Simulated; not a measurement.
# F8Al4Ca2, PBE: a self-consistent calculation at fixed positions

Program: an electronic-structure code (development build), plane waves with its own PAW datasets. The cell is a known structure type with other elements put in, then strained and with its atoms displaced. It was generated, and needn't be a real material.

## Input

Lengths are in Å, energies in eV and positions fractional. Keys for the starting density, mixing and convergence are left out.

```yaml
crystal:
  lattice:
    - [5.644798, -0.030275, 0.001145]
    - [-0.020503, 3.931376, -0.036689]
    - [-1.410627, -0.059881, 7.062355]
  atoms:
    - { symbol: F, position: [0.637613, 0.240287, 0.069454] }
    - { symbol: F, position: [0.361837, 0.734063, 0.916373] }
    - { symbol: F, position: [0.133778, 0.26337, 0.06557] }
    - { symbol: F, position: [0.857735, 0.730299, 0.922091] }
    - { symbol: Al, position: [0.35527, 0.264427, 0.89372] }
    - { symbol: Al, position: [0.657576, 0.756024, 0.115805] }
    - { symbol: Ca, position: [0.718517, 0.24188, 0.429905] }
    - { symbol: Ca, position: [0.265371, 0.745488, 0.563436] }
    - { symbol: F, position: [0.543677, 0.258305, 0.712092] }
    - { symbol: F, position: [0.446987, 0.734145, 0.303235] }
    - { symbol: F, position: [0.058482, 0.259079, 0.699505] }
    - { symbol: F, position: [0.941837, 0.729725, 0.313534] }
    - { symbol: Al, position: [0.852374, 0.254205, 0.87012] }
    - { symbol: Al, position: [0.146273, 0.756461, 0.127127] }
kpoints:
  mp_grid: { grid: [3, 5, 3], shift: [0.5, 0.5, 0.0] }
magnetization:
  spin_polarized: false
scf:
  occupations: { method: fermi_dirac }
  lower_state_search: "off"
hamiltonian:
  pseudopotentials: { kind: paw }
  xc: pbe
basis:
  ecutwfc: 420
```

## Result

- Free energy: -12244.2101 eV per cell, -874.5864 eV per atom (its zero depends on the PAW datasets)
- Energy extrapolated to zero smearing: -12244.1356 eV per cell
- Valence electrons: 88
- k-points at the start of the run: 23
- Spin: not polarised

Electrons near each atom are the smooth valence density's integral over a sphere (radii in Å: F 0.96, Al 1.40, Ca 1.40). The spheres may overlap, only waves up to 11 Å⁻¹ are summed, and the values aren't ionic charges.

| Atom | Electrons |
|---|---|
| F 1 | 6.88 |
| F 2 | 6.86 |
| F 3 | 6.86 |
| F 4 | 6.85 |
| Al 5 | 3.83 |
| Al 6 | 3.32 |
| Ca 7 | 8.66 |
| Ca 8 | 8.68 |
| F 9 | 6.81 |
| F 10 | 6.79 |
| F 11 | 6.79 |
| F 12 | 6.79 |
| Al 13 | 3.44 |
| Al 14 | 3.08 |

Long-wave Fourier components of the smooth valence density, as its integral over the cell times exp(-iG·r), in electrons:

| h k l | d, Å | Re | Im |
|---|---|---|---|
| 0 0 1 | 7.062 | 5.47 | 0.88 |
| 1 0 0 | 5.535 | -2.53 | -0.18 |
| 1 0 -1 | 4.841 | -5.41 | 0.44 |
| 1 0 1 | 3.993 | 7.29 | 0.60 |
| 0 1 0 | 3.931 | -3.16 | 0.01 |
| 0 0 2 | 3.531 | 4.01 | 3.03 |
| 0 1 -1 | 3.462 | -9.00 | -1.20 |
| 0 1 1 | 3.407 | 7.55 | -1.71 |
| 1 0 -2 | 3.283 | 9.24 | 0.83 |
| 1 -1 0 | 3.226 | -11.6 | 0.42 |
| 1 1 0 | 3.184 | 10.1 | 1.40 |
| 1 1 -1 | 3.052 | -11.0 | -0.34 |
| 1 -1 -1 | 3.050 | 9.83 | -0.21 |
| 1 -1 1 | 2.831 | 8.77 | 1.35 |

This state isn't known to be the ground state.
